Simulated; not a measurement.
# PdSi3P4, a composed functional: a self-consistent calculation at fixed positions

Program: an electronic-structure code (development build), plane waves with its own PAW datasets. The cell is a known structure type with other elements put in, then strained and with its atoms displaced. It was generated, and needn't be a real material.

## Input

Lengths are in Å, energies in eV and positions fractional. Keys for the starting density, mixing and convergence are left out.

```yaml
crystal:
  lattice:
    - [-0.019244, 5.192782, -0.102497]
    - [5.283294, -0.019244, -0.001718]
    - [2.633748, 2.689568, -5.251415]
  atoms:
    - { symbol: Pd, position: [0.994203, 0.996734, 0.005188] }
    - { symbol: Si, position: [0.495585, 0.495526, 0.002741] }
    - { symbol: P, position: [0.635123, 0.129198, 0.233191] }
    - { symbol: P, position: [0.874796, 0.871899, 0.764998] }
    - { symbol: P, position: [0.116591, 0.645188, 0.234017] }
    - { symbol: P, position: [0.358068, 0.365259, 0.753752] }
    - { symbol: Si, position: [0.248623, 0.751346, 0.50606] }
    - { symbol: Si, position: [0.743229, 0.250065, 0.501971] }
kpoints:
  mp_grid: { grid: [4, 4, 4], shift: [0.5, 0.0, 0.0] }
magnetization:
  spin_polarized: false
scf:
  occupations: { method: methfessel_paxton, width: 0.0176 }
  lower_state_search: "off"
hamiltonian:
  pseudopotentials: { kind: paw }
  xc: { exchange: b88, correlation: lda }
total_charge: -2
basis:
  ecutwfc: 420
```

## Result

- Free energy: -12077.4805 eV per cell, -1509.6851 eV per atom (its zero depends on the PAW datasets)
- Energy extrapolated to zero smearing: -12077.4805 eV per cell
- Valence electrons: 52
- k-points at the start of the run: 32
- Spin: not polarised

Electrons near each atom are the smooth valence density's integral over a sphere (radii in Å: Pd 1.40, Si 1.40, P 1.39). The spheres may overlap, only waves up to 11 Å⁻¹ are summed, and the values aren't ionic charges.

| Atom | Electrons |
|---|---|
| Pd 1 | 18.33 |
| Si 2 | 3.87 |
| P 3 | 5.31 |
| P 4 | 5.24 |
| P 5 | 5.26 |
| P 6 | 5.28 |
| Si 7 | 3.84 |
| Si 8 | 3.80 |

Long-wave Fourier components of the smooth valence density, as its integral over the cell times exp(-iG·r), in electrons:

| h k l | d, Å | Re | Im |
|---|---|---|---|
| 0 0 1 | 5.196 | 13.9 | -0.36 |
| 1 0 1 | 4.718 | 13.4 | 0.22 |
| 0 1 1 | 4.711 | 13.0 | -0.18 |
| 0 1 0 | 4.708 | 13.0 | 0.36 |
| 1 0 0 | 4.571 | 12.9 | 0.51 |
| 1 -1 0 | 3.716 | 11.8 | -0.20 |
| 1 1 1 | 3.689 | 11.7 | 0.33 |
| 1 -1 1 | 3.063 | 14.9 | 7.40 |
| 1 1 2 | 3.050 | 15.8 | -7.80 |
| 1 -1 -1 | 2.984 | 15.1 | -6.59 |
| 1 1 0 | 2.968 | 14.8 | 8.01 |
| 1 0 2 | 2.935 | 10.0 | -0.14 |
| 0 1 2 | 2.898 | 10.2 | -0.45 |
| 0 1 -1 | 2.896 | 10.4 | 0.74 |

This state isn't known to be the ground state.
